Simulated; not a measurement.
# O7Be4Te, LDA: a self-consistent calculation at fixed positions

Program: an electronic-structure code (development build), plane waves with its own PAW datasets. The cell is a slab in vacuum. It was generated, and needn't be a real material.

## Input

Lengths are in Å, energies in eV and positions fractional. Keys for the starting density, mixing and convergence are left out.

```yaml
crystal:
  lattice:
    - [5.167196, 0.0, 0.0]
    - [-0.133559, -5.221548, 0.0]
    - [0.0, 0.0, 17.03196199]
  atoms:
    - { symbol: O, position: [0.939597, 0.563851, 0.47074777] }
    - { symbol: O, position: [0.674797, 0.314259, 0.5847145] }
    - { symbol: O, position: [0.431477, 0.560609, 0.46529707] }
    - { symbol: O, position: [0.175379, 0.825043, 0.58380734] }
    - { symbol: O, position: [0.931214, 0.070494, 0.47223619] }
    - { symbol: O, position: [0.182559, 0.323374, 0.5813636] }
    - { symbol: O, position: [0.685483, 0.842001, 0.58272477] }
    - { symbol: Be, position: [0.692013, 0.562754, 0.41954356] }
    - { symbol: Be, position: [0.935758, 0.828208, 0.52495462] }
    - { symbol: Be, position: [0.939971, 0.320698, 0.52612834] }
    - { symbol: Be, position: [0.182814, 0.560464, 0.4152855] }
    - { symbol: Te, position: [0.434608, 0.581801, 0.58117185] }
kpoints:
  mp_grid: { grid: [4, 4, 1], shift: [0.0, 0.5, 0.0] }
magnetization:
  spin_polarized: false
scf:
  occupations: { method: fermi_dirac }
hamiltonian:
  pseudopotentials: { kind: paw }
  xc: lda
basis:
  ecutwfc: 420
efield:
  axis: 3
  dipole_correction: true
```

## Result

- Free energy: -11063.5017 eV per cell, -921.9585 eV per atom (its zero depends on the PAW datasets)
- Energy extrapolated to zero smearing: -11063.4176 eV per cell
- Valence electrons: 66
- k-points at the start of the run: 8
- Spin: not polarised

Electrons near each atom are the smooth valence density's integral over a sphere (radii in Å: O 0.95, Be 1.31, Te 1.40). The spheres may overlap, only waves up to 11 Å⁻¹ are summed, and the values aren't ionic charges.

| Atom | Electrons |
|---|---|
| O 1 | 5.94 |
| O 2 | 5.64 |
| O 3 | 5.87 |
| O 4 | 5.71 |
| O 5 | 5.67 |
| O 6 | 5.73 |
| O 7 | 5.70 |
| Be 8 | 3.34 |
| Be 9 | 4.89 |
| Be 10 | 4.90 |
| Be 11 | 3.28 |
| Te 12 | 15.38 |

Long-wave Fourier components of the smooth valence density, as the integral over the cell of the density times exp(-iG·r), in electrons:

| h k l | d, Å | Re | Im |
|---|---|---|---|
| 0 0 1 | 17.032 | -58.9 | 15.0 |
| 0 0 2 | 8.516 | 40.4 | -24.4 |
| 0 0 3 | 5.677 | -17.2 | 25.1 |
| 0 1 0 | 5.221 | -16.9 | 8.18 |
| 1 0 0 | 5.165 | -3.86 | -1.94 |
| 0 1 1 | 4.992 | 13.2 | -9.90 |
| 0 1 -1 | 4.992 | 17.0 | -4.53 |
| 1 0 1 | 4.943 | 4.97 | -4.51 |
| 1 0 -1 | 4.943 | 0.08 | 7.27 |
| 0 1 2 | 4.451 | -7.15 | 9.07 |
| 0 1 -2 | 4.451 | -13.4 | 0.33 |
| 1 0 2 | 4.417 | -3.25 | 10.1 |
| 1 0 -2 | 4.417 | 5.17 | -9.90 |
| 0 0 4 | 4.258 | -3.42 | -17.0 |

This state isn't known to be the ground state.
